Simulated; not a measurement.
# Zn2P2Ca, a composed functional: a self-consistent calculation at fixed positions

Program: an electronic-structure code (development build), plane waves with its own PAW datasets. The cell is strained, with displaced atoms. It was generated, and needn't be a real material.

## Input

Lengths are in Å, energies in eV and positions fractional. Keys for the starting density, mixing and convergence are left out.

```yaml
crystal:
  lattice:
    - [2.107934, 3.660307, -0.026652]
    - [-1.995958, 3.595658, -0.006878]
    - [-0.033476, -0.032773, 6.895266]
  atoms:
    - { symbol: Zn, position: [0.373483, 0.294786, 0.587662] }
    - { symbol: Zn, position: [0.643897, 0.673229, 0.346514] }
    - { symbol: P, position: [0.386153, 0.30375, 0.272053] }
    - { symbol: P, position: [0.661487, 0.687982, 0.738941] }
    - { symbol: Ca, position: [0.966962, 0.069482, 0.991875] }
kpoints:
  mp_grid: { grid: [5, 5, 3], shift: [0.0, 0.5, 0.5] }
magnetization:
  spin_polarized: false
scf:
  occupations: { method: fermi_dirac }
  lower_state_search: "off"
hamiltonian:
  pseudopotentials: { kind: paw }
  xc:
    exchange: { pbe: { weight: 1.0, kappa: 0.646, mu: 0.1893 } }
    correlation: lyp
basis:
  ecutwfc: 420
```

## Result

- Free energy: -9919.3682 eV per cell, -1983.8736 eV per atom (its zero depends on the PAW datasets)
- Energy extrapolated to zero smearing: -9919.3676 eV per cell
- Valence electrons: 44
- k-points at the start of the run: 38
- Spin: not polarised

Electrons near each atom are the smooth valence density's integral over a sphere (radii in Å: Zn 1.40, P 1.39, Ca 1.40). The spheres may overlap, only waves up to 11 Å⁻¹ are summed, and the values aren't ionic charges.

| Atom | Electrons |
|---|---|
| Zn 1 | 11.44 |
| Zn 2 | 11.38 |
| P 3 | 4.78 |
| P 4 | 4.53 |
| Ca 5 | 8.44 |

Long-wave Fourier components of the smooth valence density, as its integral over the cell times exp(-iG·r), in electrons:

| h k l | d, Å | Re | Im |
|---|---|---|---|
| 0 0 1 | 6.895 | -7.95 | -2.73 |
| 1 1 0 | 3.627 | -4.53 | -1.53 |
| 1 0 0 | 3.619 | -9.19 | 2.53 |
| 0 1 0 | 3.524 | -2.81 | -3.42 |
| 0 0 2 | 3.447 | 2.39 | 1.36 |
| 1 1 -1 | 3.222 | 18.4 | -4.01 |
| 1 0 -1 | 3.222 | 8.72 | 0.69 |
| 1 1 1 | 3.198 | 4.83 | -2.91 |
| 1 0 1 | 3.188 | 20.0 | 4.71 |
| 0 1 1 | 3.143 | 16.6 | 2.60 |
| 0 1 -1 | 3.133 | 2.73 | -1.80 |
| 1 0 -2 | 2.513 | 15.4 | -4.43 |
| 1 1 -2 | 2.510 | -6.98 | 3.36 |
| 1 1 2 | 2.487 | 17.0 | 5.03 |

This state isn't known to be the ground state.
